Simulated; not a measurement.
# Mo6NaSe8, a composed functional: a self-consistent calculation at fixed positions

Program: an electronic-structure code (development build), plane waves with its own PAW datasets. The cell is strained, with displaced atoms. It was generated, and needn't be a real material.

## Input

Lengths are in Å, energies in eV and positions fractional. Keys for the starting density, mixing and convergence are left out.

```yaml
crystal:
  lattice:
    - [4.819476, 2.774364, 3.959826]
    - [-4.71813, 2.675445, 3.905616]
    - [-0.034993, -5.506679, 3.97296]
  atoms:
    - { symbol: Mo, position: [0.427969, 0.556319, 0.230872] }
    - { symbol: Mo, position: [0.247834, 0.395515, 0.561493] }
    - { symbol: Mo, position: [0.565432, 0.238134, 0.40945] }
    - { symbol: Mo, position: [0.600551, 0.438303, 0.758677] }
    - { symbol: Mo, position: [0.768355, 0.568908, 0.449995] }
    - { symbol: Mo, position: [0.471412, 0.757712, 0.598163] }
    - { symbol: Na, position: [0.003995, 0.993077, 0.968299] }
    - { symbol: Se, position: [0.769114, 0.397072, 0.14096] }
    - { symbol: Se, position: [0.113006, 0.761639, 0.371407] }
    - { symbol: Se, position: [0.371748, 0.150743, 0.765575] }
    - { symbol: Se, position: [0.260442, 0.617578, 0.866043] }
    - { symbol: Se, position: [0.884583, 0.273877, 0.617502] }
    - { symbol: Se, position: [0.632567, 0.873405, 0.246673] }
    - { symbol: Se, position: [0.21588, 0.230301, 0.205785] }
    - { symbol: Se, position: [0.775947, 0.763389, 0.749156] }
kpoints:
  mp_grid: { grid: [3, 3, 3], shift: [0.5, 0.5, 0.0] }
magnetization:
  spin_polarized: false
scf:
  occupations: { method: fermi_dirac, width: 0.0158 }
  lower_state_search: "off"
hamiltonian:
  pseudopotentials: { kind: paw }
  xc: { exchange: { rpw86: 0.17, b88: 0.83 }, correlation: pbe }
basis:
  ecutwfc: 420
```

## Result

- Free energy: -75222.8221 eV per cell, -5014.8548 eV per atom (its zero depends on the PAW datasets)
- Energy extrapolated to zero smearing: -75222.8177 eV per cell
- Valence electrons: 221
- k-points at the start of the run: 14
- Spin: not polarised

Electrons near each atom are the smooth valence density's integral over a sphere (radii in Å: Mo 1.40, Na 1.40, Se 1.40). The spheres may overlap, only waves up to 11 Å⁻¹ are summed, and the values aren't ionic charges.

| Atom | Electrons |
|---|---|
| Mo 1 | 12.77 |
| Mo 2 | 12.91 |
| Mo 3 | 12.87 |
| Mo 4 | 13.10 |
| Mo 5 | 13.25 |
| Mo 6 | 12.93 |
| Na 7 | 8.32 |
| Se 8 | 15.26 |
| Se 9 | 14.98 |
| Se 10 | 15.35 |
| Se 11 | 15.20 |
| Se 12 | 15.39 |
| Se 13 | 15.15 |
| Se 14 | 15.03 |
| Se 15 | 15.43 |

Long-wave Fourier components of the smooth valence density, as its integral over the cell times exp(-iG·r), in electrons:

| h k l | d, Å | Re | Im |
|---|---|---|---|
| 1 0 0 | 6.827 | -26.2 | 4.83 |
| 0 0 1 | 6.789 | -29.5 | 2.31 |
| 0 1 0 | 6.682 | -35.7 | -2.52 |
| 1 0 1 | 4.829 | 8.75 | -10.3 |
| 0 1 1 | 4.813 | 10.3 | -2.52 |
| 1 0 -1 | 4.799 | 5.84 | -6.18 |
| 1 1 0 | 4.783 | 2.39 | -5.53 |
| 1 -1 0 | 4.768 | 17.3 | -3.74 |
| 0 1 -1 | 4.713 | 11.4 | 1.49 |
| 1 1 1 | 3.946 | 7.83 | -0.27 |
| 1 -1 -1 | 3.921 | 11.1 | -1.87 |
| 1 -1 1 | 3.882 | 9.63 | 6.43 |
| 1 1 -1 | 3.875 | 10.7 | 1.70 |
| 2 0 0 | 3.413 | -31.4 | -0.19 |

This state isn't known to be the ground state.
